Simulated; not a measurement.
# Sb4Cd4Br4SeS7, PBE: a self-consistent calculation at fixed positions

Program: an electronic-structure code (development build), plane waves with its own PAW datasets. The cell is a crystal's, with a point defect. It was generated, and needn't be a real material.

## Input

Lengths are in Å, energies in eV and positions fractional. Keys for the starting density, mixing and convergence are left out.

```yaml
crystal:
  lattice:
    - [-0.057796, 7.645809, -0.056238]
    - [6.503426, -1.959008, -0.024399]
    - [0.216254, 3.890622, -9.226452]
  atoms:
    - { symbol: Sb, position: [0.494396, 0.587468, 0.301838] }
    - { symbol: Sb, position: [0.977109, 0.580351, 0.317665] }
    - { symbol: Sb, position: [0.034802, 0.434252, 0.684769] }
    - { symbol: Sb, position: [0.506947, 0.418629, 0.680022] }
    - { symbol: Cd, position: [0.003217, 0.987299, 0.994002] }
    - { symbol: Cd, position: [0.499643, 0.998533, 0.992444] }
    - { symbol: Cd, position: [0.244642, 0.991651, 0.490381] }
    - { symbol: Cd, position: [0.769079, 0.985234, 0.501346] }
    - { symbol: Br, position: [0.220314, 0.745603, 0.911048] }
    - { symbol: Br, position: [0.752645, 0.736035, 0.911607] }
    - { symbol: Br, position: [0.295831, 0.28323, 0.069801] }
    - { symbol: Br, position: [0.786328, 0.274062, 0.067043] }
    - { symbol: Se, position: [0.392745, 0.703124, 0.551219] }
    - { symbol: S, position: [0.900465, 0.687017, 0.554857] }
    - { symbol: S, position: [0.103774, 0.280225, 0.445967] }
    - { symbol: S, position: [0.616798, 0.298694, 0.42577] }
    - { symbol: S, position: [0.332482, 0.852105, 0.259785] }
    - { symbol: S, position: [0.835774, 0.83507, 0.258506] }
    - { symbol: S, position: [0.191881, 0.1535, 0.734483] }
    - { symbol: S, position: [0.660762, 0.159012, 0.760405] }
kpoints:
  mp_grid: { grid: [3, 3, 2], shift: [0.5, 0.5, 0.5] }
magnetization:
  spin_polarized: false
scf:
  occupations: { method: fermi_dirac }
  lower_state_search: "off"
hamiltonian:
  pseudopotentials: { kind: paw }
  xc: pbe
basis:
  ecutwfc: 420
```

## Result

- Free energy: -81879.3376 eV per cell, -4093.9669 eV per atom (its zero depends on the PAW datasets)
- Energy extrapolated to zero smearing: -81879.3375 eV per cell
- Valence electrons: 226
- k-points at the start of the run: 9
- Spin: not polarised

Electrons near each atom are the smooth valence density's integral over a sphere (radii in Å: Sb 1.40, Cd 1.40, Br 1.40, Se 1.40, S 1.32). The spheres may overlap, only waves up to 11 Å⁻¹ are summed, and the values aren't ionic charges.

| Atom | Electrons |
|---|---|
| Sb 1 | 13.04 |
| Sb 2 | 13.10 |
| Sb 3 | 12.98 |
| Sb 4 | 13.02 |
| Cd 5 | 18.81 |
| Cd 6 | 18.82 |
| Cd 7 | 18.87 |
| Cd 8 | 18.72 |
| Br 9 | 6.16 |
| Br 10 | 6.14 |
| Br 11 | 6.09 |
| Br 12 | 6.09 |
| Se 13 | 15.25 |
| S 14 | 5.48 |
| S 15 | 5.38 |
| S 16 | 5.33 |
| S 17 | 5.44 |
| S 18 | 5.44 |
| S 19 | 5.42 |
| S 20 | 5.37 |

Long-wave Fourier components of the smooth valence density, as its integral over the cell times exp(-iG·r), in electrons:

| h k l | d, Å | Re | Im |
|---|---|---|---|
| 0 0 1 | 9.196 | -29.6 | 3.91 |
| 1 0 1 | 6.843 | 8.17 | 4.89 |
| 1 0 0 | 6.733 | -4.66 | -7.50 |
| 0 1 0 | 6.485 | 26.2 | 14.5 |
| 1 -1 0 | 5.523 | 0.15 | 3.42 |
| 1 -1 1 | 5.490 | -4.34 | -11.7 |
| 0 1 1 | 5.383 | 39.1 | -10.4 |
| 0 1 -1 | 5.220 | 4.20 | -10.1 |
| 1 0 2 | 4.751 | -5.62 | 1.91 |
| 1 0 -1 | 4.642 | -0.72 | 8.06 |
| 0 0 2 | 4.598 | 47.7 | 0.30 |
| 1 -1 -1 | 4.224 | 3.95 | -7.51 |
| 1 1 1 | 4.185 | -11.4 | 7.26 |
| 1 -1 2 | 4.180 | 9.21 | 3.70 |

This state isn't known to be the ground state.
